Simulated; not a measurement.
# CsTa3O10Ca2, r2SCAN: a self-consistent calculation at fixed positions

Program: an electronic-structure code (development build), plane waves with its own PAW datasets. The cell matches entry 1522043 of the Crystallography Open Database, at 1.000 times its volume per atom.

## Input

Lengths are in Å, energies in eV and positions fractional. Keys for the starting density, mixing and convergence are left out.

```yaml
crystal:
  lattice:
    - [3.8659, 0.0, 0.0]
    - [0.0, 3.8659, 0.0]
    - [0.0, 0.0, 15.2538]
  atoms:
    - { symbol: Cs, position: [0.5, 0.5, 0.5] }
    - { symbol: Ta, position: [0.0, 0.0, 0.0] }
    - { symbol: Ta, position: [0.0, 0.0, 0.2788] }
    - { symbol: Ta, position: [0.0, 0.0, 0.7212] }
    - { symbol: O, position: [0.0, 0.5, 0.255] }
    - { symbol: O, position: [0.5, 0.0, 0.255] }
    - { symbol: O, position: [0.0, 0.5, 0.745] }
    - { symbol: O, position: [0.5, 0.0, 0.745] }
    - { symbol: O, position: [0.0, 0.0, 0.125] }
    - { symbol: O, position: [0.0, 0.0, 0.875] }
    - { symbol: O, position: [0.0, 0.0, 0.391] }
    - { symbol: O, position: [0.0, 0.0, 0.609] }
    - { symbol: Ca, position: [0.5, 0.5, 0.146] }
    - { symbol: Ca, position: [0.5, 0.5, 0.854] }
    - { symbol: O, position: [0.0, 0.5, 0.0] }
    - { symbol: O, position: [0.5, 0.0, 0.0] }
kpoints:
  mp_grid: { grid: [5, 5, 2], shift: [0.5, 0.5, 0.5] }
magnetization:
  spin_polarized: false
scf:
  occupations: { method: methfessel_paxton, width: 0.131 }
  lower_state_search: "off"
hamiltonian:
  pseudopotentials: { kind: paw }
  xc: r2scan
basis:
  ecutwfc: 500
```

## Result

- Free energy: -44871.9633 eV per cell, -2804.4977 eV per atom (its zero depends on the PAW datasets)
- Energy extrapolated to zero smearing: -44871.9633 eV per cell
- Valence electrons: 128
- k-points at the start of the run: 6
- Spin: not polarised

Electrons near each atom are the smooth valence density's integral over a sphere (radii in Å: Cs 1.40, Ta 1.40, O 0.95, Ca 1.40). The spheres may overlap, only waves up to 11 Å⁻¹ are summed, and the values aren't ionic charges.

| Atom | Electrons |
|---|---|
| Cs 1 | 6.69 |
| Ta 2 | 12.45 |
| Ta 3 | 12.43 |
| Ta 4 | 12.43 |
| O 5 | 5.87 |
| O 6 | 5.87 |
| O 7 | 5.87 |
| O 8 | 5.87 |
| O 9 | 5.81 |
| O 10 | 5.81 |
| O 11 | 5.85 |
| O 12 | 5.85 |
| Ca 13 | 8.35 |
| Ca 14 | 8.35 |
| O 15 | 5.89 |
| O 16 | 5.89 |

Long-wave Fourier components of the smooth valence density, as its integral over the cell times exp(-iG·r), in electrons:

| h k l | d, Å | Re | Im |
|---|---|---|---|
| 0 0 1 | 15.254 | 21.6 | 0.00 |
| 0 0 2 | 7.627 | -16.3 | 0.00 |
| 0 0 3 | 5.085 | 10.0 | 0.00 |
| 0 1 0 | 3.866 | 27.3 | 0.00 |
| 1 0 0 | 3.866 | 27.3 | 0.00 |
| 0 0 4 | 3.813 | 23.9 | 0.00 |
| 0 1 1 | 3.747 | 0.75 | 0.00 |
| 0 1 -1 | 3.747 | 0.75 | 0.00 |
| 1 0 1 | 3.747 | 0.75 | 0.00 |
| 1 0 -1 | 3.747 | 0.75 | 0.00 |
| 0 1 2 | 3.448 | -4.99 | 0.00 |
| 0 1 -2 | 3.448 | -4.99 | 0.00 |
| 1 0 2 | 3.448 | -4.99 | 0.00 |
| 1 0 -2 | 3.448 | -4.99 | 0.00 |

This state isn't known to be the ground state.
